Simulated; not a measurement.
# CeZn2Mg, PBE: a self-consistent calculation at fixed positions

Program: an electronic-structure code (development build), plane waves with its own PAW datasets. The cell is strained, with displaced atoms. It was generated, and needn't be a real material.

## Input

Lengths are in Å, energies in eV and positions fractional. Keys for the starting density, mixing and convergence are left out.

```yaml
crystal:
  lattice:
    - [0.009943, 3.559526, 3.549433]
    - [3.549121, 0.013146, 3.54623]
    - [3.56171, 3.568913, 0.000556]
  atoms:
    - { symbol: Ce, position: [0.956248, 0.976285, 0.070089] }
    - { symbol: Zn, position: [0.249828, 0.259492, 0.205503] }
    - { symbol: Zn, position: [0.761582, 0.770848, 0.771079] }
    - { symbol: Mg, position: [0.507006, 0.489991, 0.540454] }
kpoints:
  mp_grid: { grid: [5, 5, 5], shift: [0.5, 0.5, 0.5] }
magnetization:
  spin_polarized: false
scf:
  occupations: { method: fermi_dirac }
  lower_state_search: "off"
hamiltonian:
  pseudopotentials: { kind: paw }
  xc: pbe
basis:
  ecutwfc: 420
```

## Result

- Free energy: -15138.2057 eV per cell, -3784.5514 eV per atom (its zero depends on the PAW datasets)
- Energy extrapolated to zero smearing: -15138.0882 eV per cell
- Valence electrons: 46
- k-points at the start of the run: 63
- Spin: not polarised

Electrons near each atom are the smooth valence density's integral over a sphere (radii in Å: Ce 1.40, Zn 1.40, Mg 1.40). The spheres may overlap, only waves up to 11 Å⁻¹ are summed, and the values aren't ionic charges.

| Atom | Electrons |
|---|---|
| Ce 1 | 9.35 |
| Zn 2 | 11.24 |
| Zn 3 | 11.22 |
| Mg 4 | 8.90 |

Long-wave Fourier components of the smooth valence density, as its integral over the cell times exp(-iG·r), in electrons:

| h k l | d, Å | Re | Im |
|---|---|---|---|
| 1 1 1 | 4.110 | -6.28 | 2.09 |
| 0 0 1 | 4.110 | 2.44 | -0.66 |
| 1 0 0 | 4.095 | -0.69 | 2.23 |
| 0 1 0 | 4.090 | -0.53 | 0.47 |
| 1 0 1 | 3.558 | -4.82 | -3.88 |
| 0 1 1 | 3.550 | -4.81 | -2.74 |
| 1 1 0 | 3.548 | -5.29 | 4.97 |
| 1 1 2 | 2.521 | 21.9 | -4.22 |
| 2 1 1 | 2.513 | 23.5 | -2.35 |
| 0 1 -1 | 2.511 | 23.4 | 1.27 |
| 1 0 -1 | 2.510 | 23.5 | 1.79 |
| 1 2 1 | 2.509 | 23.6 | -2.90 |
| 1 -1 0 | 2.505 | 24.6 | 0.59 |
| 2 1 2 | 2.149 | 3.55 | 2.55 |

This state isn't known to be the ground state.
